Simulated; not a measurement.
# Al12Sr3, a composed functional: a self-consistent calculation at fixed positions

Program: an electronic-structure code (development build), plane waves with its own PAW datasets. The cell is a slab in vacuum. It was generated, and needn't be a real material.

## Input

Lengths are in Å, energies in eV and positions fractional. Keys for the starting density, mixing and convergence are left out.

```yaml
crystal:
  lattice:
    - [6.294149, 0.0, 0.0]
    - [1.465192, 3.91969, 0.0]
    - [0.0, 0.0, 28.79310763]
  atoms:
    - { symbol: Al, position: [0.622503, 0.684155, 0.36613785] }
    - { symbol: Al, position: [0.84639, 0.589287, 0.50952612] }
    - { symbol: Al, position: [0.056949, 0.500324, 0.65959993] }
    - { symbol: Al, position: [0.501427, 0.261586, 0.29520954] }
    - { symbol: Al, position: [0.745759, 0.154184, 0.44328341] }
    - { symbol: Al, position: [0.944596, 0.050264, 0.58580198] }
    - { symbol: Al, position: [0.359951, 0.342443, 0.38333363] }
    - { symbol: Al, position: [0.580701, 0.255469, 0.53374194] }
    - { symbol: Al, position: [0.790374, 0.152568, 0.67402643] }
    - { symbol: Al, position: [0.986534, 0.518965, 0.42313525] }
    - { symbol: Al, position: [0.208515, 0.407017, 0.56028251] }
    - { symbol: Al, position: [0.422996, 0.320016, 0.70479046] }
    - { symbol: Sr, position: [0.063498, 0.957578, 0.33402791] }
    - { symbol: Sr, position: [0.312017, 0.860305, 0.47742058] }
    - { symbol: Sr, position: [0.500032, 0.781353, 0.62336247] }
kpoints:
  mp_grid: { grid: [3, 5, 1], shift: [0.5, 0.5, 0.0] }
magnetization:
  spin_polarized: false
scf:
  occupations: { method: fermi_dirac, width: 0.1017 }
  lower_state_search: "off"
hamiltonian:
  pseudopotentials: { kind: paw }
  xc:
    exchange: { pbe: { weight: 1.0, kappa: 0.617, mu: 0.2057 } }
    correlation: pbe
efield:
  axis: 3
  dipole_correction: true
basis:
  ecutwfc: 420
```

## Result

- Free energy: -17004.0020 eV per cell, -1133.6001 eV per atom (its zero depends on the PAW datasets)
- Energy extrapolated to zero smearing: -17003.8809 eV per cell
- Valence electrons: 66
- k-points at the start of the run: 8
- Spin: not polarised

Electrons near each atom are the smooth valence density's integral over a sphere (radii in Å: Al 1.40, Sr 1.40). The spheres may overlap, only waves up to 11 Å⁻¹ are summed, and the values aren't ionic charges.

| Atom | Electrons |
|---|---|
| Al 1 | 2.03 |
| Al 2 | 2.14 |
| Al 3 | 2.05 |
| Al 4 | 1.78 |
| Al 5 | 2.09 |
| Al 6 | 2.06 |
| Al 7 | 2.25 |
| Al 8 | 2.32 |
| Al 9 | 2.18 |
| Al 10 | 2.29 |
| Al 11 | 2.27 |
| Al 12 | 1.99 |
| Sr 13 | 8.07 |
| Sr 14 | 8.15 |
| Sr 15 | 8.15 |

Long-wave Fourier components of the smooth valence density, as its integral over the cell times exp(-iG·r), in electrons:

| h k l | d, Å | Re | Im |
|---|---|---|---|
| 0 0 1 | 28.793 | -47.1 | -1.08 |
| 0 0 2 | 14.397 | 9.58 | 0.44 |
| 0 0 3 | 9.598 | 12.4 | 1.19 |
| 0 0 4 | 7.198 | -8.44 | -1.15 |
| 1 0 0 | 5.896 | -4.12 | -6.57 |
| 1 0 1 | 5.776 | 0.43 | -1.71 |
| 1 0 -1 | 5.776 | 6.48 | 12.3 |
| 0 0 5 | 5.759 | -5.38 | -2.25 |
| 1 0 2 | 5.456 | 1.06 | 5.49 |
| 1 0 -2 | 5.456 | -6.16 | -11.2 |
| 1 0 3 | 5.024 | 0.41 | -1.33 |
| 1 0 -3 | 5.024 | 3.65 | 4.94 |
| 0 0 6 | 4.799 | 11.8 | 7.44 |
| 1 0 4 | 4.561 | -0.67 | -6.85 |

This state isn't known to be the ground state.
